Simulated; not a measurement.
# Ru2K2O8H, PBE: a self-consistent calculation at fixed positions

Program: an electronic-structure code (development build), plane waves with its own PAW datasets. The cell is a crystal's, with a point defect. It was generated, and needn't be a real material.

## Input

Lengths are in Å, energies in eV and positions fractional. Keys for the starting density, mixing and convergence are left out.

```yaml
crystal:
  lattice:
    - [0.02313, 5.723364, -0.026617]
    - [5.716046, 0.02313, -0.012987]
    - [2.884628, 2.904072, -6.621788]
  atoms:
    - { symbol: Ru, position: [0.99708, 0.998669, 0.006748] }
    - { symbol: Ru, position: [0.748643, 0.244237, 0.502472] }
    - { symbol: K, position: [0.493055, 0.506488, 0.00087] }
    - { symbol: K, position: [0.248373, 0.744099, 0.501361] }
    - { symbol: O, position: [0.190198, 0.314194, 0.861804] }
    - { symbol: O, position: [0.071423, 0.215702, 0.351081] }
    - { symbol: O, position: [0.950968, 0.82744, 0.850748] }
    - { symbol: O, position: [0.569601, 0.433265, 0.35986] }
    - { symbol: O, position: [0.55861, 0.937842, 0.640372] }
    - { symbol: O, position: [0.684923, 0.044422, 0.148528] }
    - { symbol: O, position: [0.7932, 0.408995, 0.647494] }
    - { symbol: O, position: [0.164175, 0.821017, 0.146212] }
    - { symbol: H, position: [0.152196, 0.183184, 0.651071] }
kpoints:
  mp_grid: { grid: [4, 4, 3], shift: [0.0, 0.0, 0.0] }
magnetization:
  spin_polarized: false
scf:
  occupations: { method: fermi_dirac }
  lower_state_search: "off"
hamiltonian:
  pseudopotentials: { kind: paw }
  xc: pbe
basis:
  ecutwfc: 420
```

## Result

- Free energy: -19379.0582 eV per cell, -1490.6968 eV per atom (its zero depends on the PAW datasets)
- Energy extrapolated to zero smearing: -19378.8806 eV per cell
- Valence electrons: 99
- k-points at the start of the run: 26
- Spin: not polarised

Electrons near each atom are the smooth valence density's integral over a sphere (radii in Å: Ru 1.40, K 1.40, O 0.95, H 0.66). The spheres may overlap, only waves up to 11 Å⁻¹ are summed, and the values aren't ionic charges.

| Atom | Electrons |
|---|---|
| Ru 1 | 16.24 |
| Ru 2 | 16.24 |
| K 3 | 7.83 |
| K 4 | 7.84 |
| O 5 | 5.54 |
| O 6 | 5.54 |
| O 7 | 5.47 |
| O 8 | 5.52 |
| O 9 | 5.59 |
| O 10 | 5.57 |
| O 11 | 5.56 |
| O 12 | 5.61 |
| H 13 | 0.41 |

Long-wave Fourier components of the smooth valence density, as its integral over the cell times exp(-iG·r), in electrons:

| h k l | d, Å | Re | Im |
|---|---|---|---|
| 0 0 1 | 6.602 | -0.69 | 0.16 |
| 1 0 1 | 5.269 | 10.4 | -9.97 |
| 0 1 1 | 5.254 | 10.3 | 10.6 |
| 0 1 0 | 5.237 | 11.0 | -11.4 |
| 1 0 0 | 5.233 | 10.5 | 9.20 |
| 1 1 1 | 4.061 | 0.63 | -0.73 |
| 1 -1 0 | 4.028 | 0.85 | 1.24 |
| 1 0 2 | 3.505 | 12.0 | 11.0 |
| 0 1 2 | 3.495 | 11.5 | -14.5 |
| 0 1 -1 | 3.480 | 12.1 | 13.7 |
| 1 1 2 | 3.474 | 31.6 | -1.07 |
| 1 0 -1 | 3.473 | 13.4 | -12.2 |
| 1 1 0 | 3.444 | 32.3 | 1.13 |
| 1 -1 1 | 3.444 | 33.2 | -0.72 |

This state isn't known to be the ground state.
